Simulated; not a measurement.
# S7SeCu2K2Y4, r2SCAN: a self-consistent calculation at fixed positions

Program: an electronic-structure code (development build), plane waves with its own PAW datasets. The cell is a crystal's, with a point defect. It was generated, and needn't be a real material.

## Input

Lengths are in Å, energies in eV and positions fractional. Keys for the starting density, mixing and convergence are left out.

```yaml
crystal:
  lattice:
    - [4.050593, 0.024725, -0.008837]
    - [1.983422, -6.665772, -0.013677]
    - [0.030329, -0.018763, -13.876915]
  atoms:
    - { symbol: S, position: [0.419863, 0.134545, 0.747452] }
    - { symbol: Se, position: [0.615405, 0.840461, 0.247123] }
    - { symbol: S, position: [0.044055, 0.024082, 0.994339] }
    - { symbol: S, position: [0.030927, 0.99994, 0.511888] }
    - { symbol: S, position: [0.19973, 0.459803, 0.387999] }
    - { symbol: S, position: [0.695489, 0.554269, 0.891496] }
    - { symbol: S, position: [0.74874, 0.513904, 0.616879] }
    - { symbol: S, position: [0.240216, 0.477605, 0.105637] }
    - { symbol: Cu, position: [0.949342, 0.316305, 0.760569] }
    - { symbol: Cu, position: [0.158019, 0.654888, 0.243307] }
    - { symbol: K, position: [0.09541, 0.786084, 0.760068] }
    - { symbol: K, position: [0.964416, 0.213185, 0.233834] }
    - { symbol: "Y", position: [0.379191, 0.280593, 0.951282] }
    - { symbol: "Y", position: [0.603268, 0.766371, 0.448586] }
    - { symbol: "Y", position: [0.625829, 0.72761, 0.057395] }
    - { symbol: "Y", position: [0.374802, 0.269416, 0.549229] }
kpoints:
  mp_grid: { grid: [5, 3, 2], shift: [0.5, 0.0, 0.0] }
magnetization:
  spin_polarized: false
scf:
  occupations: { method: fermi_dirac, width: 0.0486 }
  lower_state_search: "off"
hamiltonian:
  pseudopotentials: { kind: paw }
  xc: r2scan
basis:
  ecutwfc: 500
```

## Result

- Free energy: -43633.3649 eV per cell, -2727.0853 eV per atom (its zero depends on the PAW datasets)
- Energy extrapolated to zero smearing: -43633.3648 eV per cell
- Valence electrons: 158
- k-points at the start of the run: 16
- Spin: not polarised

Electrons near each atom are the smooth valence density's integral over a sphere (radii in Å: S 1.32, Se 1.40, Cu 1.40, K 1.40, Y 1.40). The spheres may overlap, only waves up to 11 Å⁻¹ are summed, and the values aren't ionic charges.

| Atom | Electrons |
|---|---|
| S 1 | 5.62 |
| Se 2 | 15.35 |
| S 3 | 5.41 |
| S 4 | 5.47 |
| S 5 | 5.42 |
| S 6 | 5.46 |
| S 7 | 5.41 |
| S 8 | 5.59 |
| Cu 9 | 18.84 |
| Cu 10 | 18.84 |
| K 11 | 7.84 |
| K 12 | 7.87 |
| Y 13 | 8.85 |
| Y 14 | 8.73 |
| Y 15 | 8.85 |
| Y 16 | 8.81 |

Long-wave Fourier components of the smooth valence density, as its integral over the cell times exp(-iG·r), in electrons:

| h k l | d, Å | Re | Im |
|---|---|---|---|
| 0 0 1 | 13.877 | 3.89 | -9.63 |
| 0 0 2 | 6.938 | -28.0 | -1.39 |
| 0 1 0 | 6.678 | -15.5 | 6.41 |
| 0 1 1 | 6.024 | 37.2 | -1.77 |
| 0 1 -1 | 6.011 | -43.6 | 2.05 |
| 0 1 2 | 4.818 | 7.41 | -7.87 |
| 0 1 -2 | 4.805 | 5.04 | -8.39 |
| 0 0 3 | 4.626 | -8.71 | 9.39 |
| 1 0 0 | 3.889 | 10.3 | -6.48 |
| 1 1 0 | 3.863 | -16.0 | -7.05 |
| 0 1 3 | 3.807 | -11.1 | 1.09 |
| 0 1 -3 | 3.797 | 9.98 | -2.49 |
| 1 0 1 | 3.748 | -5.93 | 10.7 |
| 1 0 -1 | 3.742 | 7.79 | -10.7 |

This state isn't known to be the ground state.
